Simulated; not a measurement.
# K2Zn8P6, LDA: a self-consistent calculation at fixed positions

Program: an electronic-structure code (development build), plane waves with its own PAW datasets. The cell is a slab in vacuum. It was generated, and needn't be a real material.

## Input

Lengths are in Å, energies in eV and positions fractional. Keys for the starting density, mixing and convergence are left out.

```yaml
crystal:
  lattice:
    - [4.069333, 0.0, 0.0]
    - [-2.01024, -3.580653, 0.0]
    - [0.0, 0.0, 38.15675043]
  atoms:
    - { symbol: K, position: [0.575282, 0.30417, 0.33672792] }
    - { symbol: K, position: [0.790361, 0.94184, 0.63758829] }
    - { symbol: Zn, position: [0.884625, 0.981829, 0.45973844] }
    - { symbol: Zn, position: [0.196372, 0.659746, 0.76047051] }
    - { symbol: Zn, position: [0.261653, 0.552757, 0.20715977] }
    - { symbol: Zn, position: [0.583215, 0.34102, 0.51784867] }
    - { symbol: Zn, position: [0.983027, 0.032374, 0.2567543] }
    - { symbol: Zn, position: [0.213836, 0.654958, 0.57528204] }
    - { symbol: Zn, position: [0.259827, 0.678678, 0.41154321] }
    - { symbol: Zn, position: [0.530364, 0.281042, 0.72201083] }
    - { symbol: P, position: [0.952071, 0.953574, 0.40279972] }
    - { symbol: P, position: [0.154144, 0.715824, 0.70458799] }
    - { symbol: P, position: [0.350291, 0.662066, 0.27293962] }
    - { symbol: P, position: [0.512462, 0.308081, 0.57967145] }
    - { symbol: P, position: [0.262635, 0.682108, 0.49531492] }
    - { symbol: P, position: [0.431958, 0.271412, 0.79284023] }
kpoints:
  mp_grid: { grid: [5, 5, 1], shift: [0.5, 0.5, 0.0] }
magnetization:
  spin_polarized: false
scf:
  occupations: { method: fermi_dirac }
hamiltonian:
  pseudopotentials: { kind: paw }
  xc: lda
basis:
  ecutwfc: 420
efield:
  axis: 3
  dipole_correction: true
```

## Result

- Free energy: -33316.9031 eV per cell, -2082.3064 eV per atom (its zero depends on the PAW datasets)
- Energy extrapolated to zero smearing: -33316.8057 eV per cell
- Valence electrons: 144
- k-points at the start of the run: 13
- Spin: not polarised

Electrons near each atom are the smooth valence density's integral over a sphere (radii in Å: K 1.40, Zn 1.40, P 1.39). The spheres may overlap, only waves up to 11 Å⁻¹ are summed, and the values aren't ionic charges.

| Atom | Electrons |
|---|---|
| K 1 | 7.85 |
| K 2 | 7.85 |
| Zn 3 | 11.27 |
| Zn 4 | 11.45 |
| Zn 5 | 10.91 |
| Zn 6 | 11.31 |
| Zn 7 | 11.31 |
| Zn 8 | 11.41 |
| Zn 9 | 11.45 |
| Zn 10 | 11.46 |
| P 11 | 4.81 |
| P 12 | 4.71 |
| P 13 | 4.46 |
| P 14 | 4.62 |
| P 15 | 4.43 |
| P 16 | 4.02 |

Long-wave Fourier components of the smooth valence density, as its integral over the cell times exp(-iG·r), in electrons:

| h k l | d, Å | Re | Im |
|---|---|---|---|
| 0 0 1 | 38.157 | -67.5 | 0.90 |
| 0 0 2 | 19.078 | -20.0 | -2.35 |
| 0 0 3 | 12.719 | -9.35 | -4.54 |
| 0 0 4 | 9.539 | 36.7 | 8.33 |
| 0 0 5 | 7.631 | 9.45 | 3.21 |
| 0 0 6 | 6.359 | -32.0 | -7.70 |
| 0 0 7 | 5.451 | 4.33 | -4.82 |
| 0 0 8 | 4.770 | 7.72 | 6.49 |
| 0 0 9 | 4.240 | -0.39 | 5.58 |
| 0 0 10 | 3.816 | 0.17 | -6.17 |
| 0 1 0 | 3.581 | -9.57 | 8.46 |
| 0 1 1 | 3.565 | 0.45 | -11.0 |
| 0 1 -1 | 3.565 | -2.51 | 0.78 |
| 1 0 0 | 3.548 | -3.34 | -20.7 |

This state isn't known to be the ground state.
